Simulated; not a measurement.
# Cs2AgAuCl6, r2SCAN: a self-consistent calculation at fixed positions

Program: an electronic-structure code (development build), plane waves with its own PAW datasets. The cell is strained, with displaced atoms. It was generated, and needn't be a real material.

## Input

Lengths are in Å, energies in eV and positions fractional. Keys for the starting density, mixing and convergence are left out.

```yaml
crystal:
  lattice:
    - [0.20458, 5.286081, 5.364177]
    - [5.439519, 0.070673, 5.498084]
    - [5.394191, 5.37466, 0.116001]
  atoms:
    - { symbol: Cs, position: [0.267052, 0.2219, 0.273497] }
    - { symbol: Cs, position: [0.757763, 0.756192, 0.69758] }
    - { symbol: Ag, position: [0.510843, 0.518936, 0.499407] }
    - { symbol: Au, position: [0.000784, 0.97122, 0.030303] }
    - { symbol: Cl, position: [0.704145, 0.255369, 0.244376] }
    - { symbol: Cl, position: [0.248113, 0.744375, 0.21732] }
    - { symbol: Cl, position: [0.258641, 0.758923, 0.738302] }
    - { symbol: Cl, position: [0.745986, 0.235401, 0.765574] }
    - { symbol: Cl, position: [0.240812, 0.240743, 0.767819] }
    - { symbol: Cl, position: [0.745322, 0.781528, 0.207666] }
kpoints:
  mp_grid: { grid: [3, 3, 3], shift: [0.0, 0.5, 0.5] }
magnetization:
  spin_polarized: false
scf:
  occupations: { method: fermi_dirac }
  lower_state_search: "off"
hamiltonian:
  pseudopotentials: { kind: paw }
  xc: r2scan
basis:
  ecutwfc: 500
```

## Result

- Free energy: -38652.3394 eV per cell, -3865.2339 eV per atom (its zero depends on the PAW datasets)
- Energy extrapolated to zero smearing: -38652.2862 eV per cell
- Valence electrons: 98
- k-points at the start of the run: 14
- Spin: not polarised

Electrons near each atom are the smooth valence density's integral over a sphere (radii in Å: Cs 1.40, Ag 1.40, Au 1.40, Cl 1.28). The spheres may overlap, only waves up to 11 Å⁻¹ are summed, and the values aren't ionic charges.

| Atom | Electrons |
|---|---|
| Cs 1 | 6.68 |
| Cs 2 | 6.67 |
| Ag 3 | 17.78 |
| Au 4 | 17.67 |
| Cl 5 | 6.16 |
| Cl 6 | 6.24 |
| Cl 7 | 6.19 |
| Cl 8 | 6.15 |
| Cl 9 | 6.13 |
| Cl 10 | 6.21 |

Long-wave Fourier components of the smooth valence density, as the integral over the cell of the density times exp(-iG·r), in electrons:

| h k l | d, Å | Re | Im |
|---|---|---|---|
| 1 1 1 | 6.301 | 4.90 | 3.43 |
| 0 1 0 | 6.189 | 2.96 | 4.87 |
| 0 0 1 | 6.123 | 0.09 | -3.13 |
| 1 0 0 | 5.986 | -2.63 | 0.85 |
| 1 1 0 | 5.369 | 30.9 | 1.90 |
| 0 1 1 | 5.308 | 31.4 | -2.68 |
| 1 0 1 | 5.293 | 31.2 | -1.86 |
| 1 2 1 | 3.866 | 26.9 | 0.53 |
| 1 1 2 | 3.806 | 26.7 | -6.23 |
| 0 1 -1 | 3.778 | 26.7 | 3.31 |
| 2 1 1 | 3.761 | 26.3 | -4.03 |
| 1 -1 0 | 3.693 | 26.8 | -3.04 |
| 1 0 -1 | 3.689 | 26.8 | -0.47 |
| 2 2 1 | 3.277 | 1.82 | 7.48 |

This state isn't known to be the ground state.
